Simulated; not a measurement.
# NaBr, Hartree-Fock: a self-consistent calculation at fixed positions

Program: an electronic-structure code (development build), plane waves with its own PAW datasets. The cell is a known structure type with other elements put in, at an estimated volume. It was generated, and needn't be a real material.

## Input

Lengths are in Å, energies in eV and positions fractional. Keys for the starting density, mixing and convergence are left out.

```yaml
crystal:
  lattice:
    - [0.0, 3.001165, 3.001165]
    - [3.001165, 0.0, 3.001165]
    - [3.001165, 3.001165, 0.0]
  atoms:
    - { symbol: Na, position: [0.0, 0.0, 0.0] }
    - { symbol: Br, position: [0.5, 0.5, 0.5] }
kpoints:
  mp_grid: { grid: [3, 3, 3], shift: [0, 0, 0] }
magnetization:
  spin_polarized: false
scf:
  occupations: { method: fermi_dirac }
hamiltonian:
  pseudopotentials: { kind: paw }
  xc: hf
basis:
  ecutwfc: 420
```

## Result

The hybrid ran on the mesh above. Its free energy and density were then corrected to a 5×5×5 mesh, by adding the change that a PBE run showed between the two meshes.

- Free energy: -4224.7200 eV per cell, -2112.3600 eV per atom (its zero depends on the PAW datasets)
- Valence electrons: 16
- k-points at the start of the run: 4
- Spin: not polarised

Electrons near each atom are the smooth valence density's integral over a sphere (radii in Å: Na 1.40, Br 1.40). The spheres may overlap, only waves up to 11 Å⁻¹ are summed, and the values aren't ionic charges.

| Atom | Electrons |
|---|---|
| Na 1 | 8.18 |
| Br 2 | 6.18 |

Long-wave Fourier components of the smooth valence density, as its integral over the cell times exp(-iG·r), in electrons:

| h k l | d, Å | Re | Im |
|---|---|---|---|
| 0 0 1 | 3.465 | 3.32 | 0.00 |
| 0 1 0 | 3.465 | 3.32 | 0.00 |
| 1 0 0 | 3.465 | 3.32 | 0.00 |
| 1 1 1 | 3.465 | 3.32 | 0.00 |
| 0 1 1 | 3.001 | 9.56 | 0.00 |
| 1 0 1 | 3.001 | 9.56 | 0.00 |
| 1 1 0 | 3.001 | 9.56 | 0.00 |
| 0 1 -1 | 2.122 | 6.57 | 0.00 |
| 1 0 -1 | 2.122 | 6.57 | 0.00 |
| 1 1 2 | 2.122 | 6.57 | 0.00 |
| 1 2 1 | 2.122 | 6.57 | 0.00 |
| 1 -1 0 | 2.122 | 6.57 | 0.00 |
| 2 1 1 | 2.122 | 6.57 | 0.00 |
| 0 1 2 | 1.810 | 4.65 | 0.00 |

This state isn't known to be the ground state.
